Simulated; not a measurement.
# V8C4, r2SCAN: a self-consistent calculation at fixed positions

Program: an electronic-structure code (development build), plane waves with its own PAW datasets. The cell matches entry 1533881 of the Crystallography Open Database, at 1.014 times its volume per atom.

## Input

Lengths are in Å, energies in eV and positions fractional. Keys for the starting density, mixing and convergence are left out.

```yaml
crystal:
  lattice:
    - [4.587415, 0.0, 0.0]
    - [0.0, 5.769676, 0.0]
    - [0.0, 0.0, 5.048466]
  atoms:
    - { symbol: V, position: [0.247, 0.132, 0.079] }
    - { symbol: V, position: [0.253, 0.368, 0.579] }
    - { symbol: V, position: [0.747, 0.368, 0.921] }
    - { symbol: V, position: [0.753, 0.132, 0.421] }
    - { symbol: V, position: [0.753, 0.868, 0.921] }
    - { symbol: V, position: [0.747, 0.632, 0.421] }
    - { symbol: V, position: [0.253, 0.632, 0.079] }
    - { symbol: V, position: [0.247, 0.868, 0.579] }
    - { symbol: C, position: [0.0, 0.38, 0.25] }
    - { symbol: C, position: [0.5, 0.12, 0.75] }
    - { symbol: C, position: [0.0, 0.62, 0.75] }
    - { symbol: C, position: [0.5, 0.88, 0.25] }
kpoints:
  mp_grid: { grid: [4, 3, 4], shift: [0.0, 0.5, 0.0] }
magnetization:
  spin_polarized: false
scf:
  occupations: { method: fermi_dirac }
  lower_state_search: "off"
hamiltonian:
  pseudopotentials: { kind: paw }
  xc: r2scan
basis:
  ecutwfc: 500
```

## Result

- Free energy: -24349.6010 eV per cell, -2029.1334 eV per atom (its zero depends on the PAW datasets)
- Energy extrapolated to zero smearing: -24349.4943 eV per cell
- Valence electrons: 120
- k-points at the start of the run: 18
- Spin: not polarised

Electrons near each atom are the smooth valence density's integral over a sphere (radii in Å: V 1.40, C 1.06). The spheres may overlap, only waves up to 11 Å⁻¹ are summed, and the values aren't ionic charges.

| Atom | Electrons |
|---|---|
| V 1 | 12.72 |
| V 2 | 12.72 |
| V 3 | 12.72 |
| V 4 | 12.72 |
| V 5 | 12.72 |
| V 6 | 12.72 |
| V 7 | 12.72 |
| V 8 | 12.72 |
| C 9 | 4.17 |
| C 10 | 4.17 |
| C 11 | 4.17 |
| C 12 | 4.17 |

Long-wave Fourier components of the smooth valence density, as its integral over the cell times exp(-iG·r), in electrons:

| h k l | d, Å | Re | Im |
|---|---|---|---|
| 1 1 0 | 3.591 | -7.09 | 0.00 |
| 1 -1 0 | 3.591 | -7.09 | 0.00 |
| 1 1 1 | 2.926 | -6.76 | 0.00 |
| 1 1 -1 | 2.926 | 6.76 | 0.00 |
| 1 -1 1 | 2.926 | 6.76 | 0.00 |
| 1 -1 -1 | 2.926 | -6.76 | 0.00 |
| 0 2 0 | 2.885 | -5.06 | 0.00 |
| 0 0 2 | 2.524 | 23.8 | 0.00 |
| 0 2 1 | 2.505 | -19.4 | 0.00 |
| 0 2 -1 | 2.505 | 19.4 | 0.00 |
| 2 0 0 | 2.294 | -45.6 | 0.00 |
| 1 0 2 | 2.212 | -42.4 | 0.00 |
| 1 0 -2 | 2.212 | 42.4 | 0.00 |
| 1 2 1 | 2.198 | -43.9 | 0.00 |

This state isn't known to be the ground state.
